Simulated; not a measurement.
# LuSnPd4, PBEsol: a self-consistent calculation at fixed positions

Program: an electronic-structure code (development build), plane waves with its own PAW datasets. The cell is a known structure type with other elements put in, at an estimated volume. It was generated, and needn't be a real material.

## Input

Lengths are in Å, energies in eV and positions fractional. Keys for the starting density, mixing and convergence are left out.

```yaml
crystal:
  lattice:
    - [0.0, 3.642575, 3.642575]
    - [3.642575, 0.0, 3.642575]
    - [3.642575, 3.642575, 0.0]
  atoms:
    - { symbol: Lu, position: [0.0, 0.0, 0.0] }
    - { symbol: Sn, position: [0.25, 0.25, 0.25] }
    - { symbol: Pd, position: [0.623, 0.623, 0.623] }
    - { symbol: Pd, position: [0.131, 0.623, 0.623] }
    - { symbol: Pd, position: [0.623, 0.623, 0.131] }
    - { symbol: Pd, position: [0.623, 0.131, 0.623] }
kpoints:
  mp_grid: { grid: [4, 4, 4], shift: [0.0, 0.0, 0.0] }
magnetization:
  spin_polarized: false
scf:
  occupations: { method: gaussian, width: 0.0717 }
  lower_state_search: "off"
hamiltonian:
  pseudopotentials: { kind: paw }
  xc: pbesol
basis:
  ecutwfc: 420
```

## Result

- Free energy: -48191.1697 eV per cell, -8031.8616 eV per atom (its zero depends on the PAW datasets)
- Energy extrapolated to zero smearing: -48191.1655 eV per cell
- Valence electrons: 111
- k-points at the start of the run: 8
- Spin: not polarised

Electrons near each atom are the smooth valence density's integral over a sphere (radii in Å: Lu 1.40, Sn 1.40, Pd 1.40). The spheres may overlap, only waves up to 11 Å⁻¹ are summed, and the values aren't ionic charges.

| Atom | Electrons |
|---|---|
| Lu 1 | 22.95 |
| Sn 2 | 12.29 |
| Pd 3 | 17.66 |
| Pd 4 | 17.66 |
| Pd 5 | 17.66 |
| Pd 6 | 17.66 |

Long-wave Fourier components of the smooth valence density, as its integral over the cell times exp(-iG·r), in electrons:

| h k l | d, Å | Re | Im |
|---|---|---|---|
| 0 1 0 | 4.206 | -0.80 | 9.18 |
| 1 0 0 | 4.206 | -0.80 | 9.18 |
| 1 1 1 | 4.206 | -0.80 | -9.18 |
| 0 0 1 | 4.206 | -0.80 | 9.18 |
| 1 1 0 | 3.643 | 10.9 | 0.00 |
| 0 1 1 | 3.643 | 10.9 | 0.00 |
| 1 0 1 | 3.643 | 10.9 | 0.00 |
| 1 -1 0 | 2.576 | 22.5 | 0.00 |
| 1 2 1 | 2.576 | 22.5 | 0.00 |
| 2 1 1 | 2.576 | 22.5 | 0.00 |
| 0 1 -1 | 2.576 | 22.5 | 0.00 |
| 1 0 -1 | 2.576 | 22.5 | 0.00 |
| 1 1 2 | 2.576 | 22.5 | 0.00 |
| 0 2 1 | 2.197 | 25.4 | 17.9 |

This state isn't known to be the ground state.
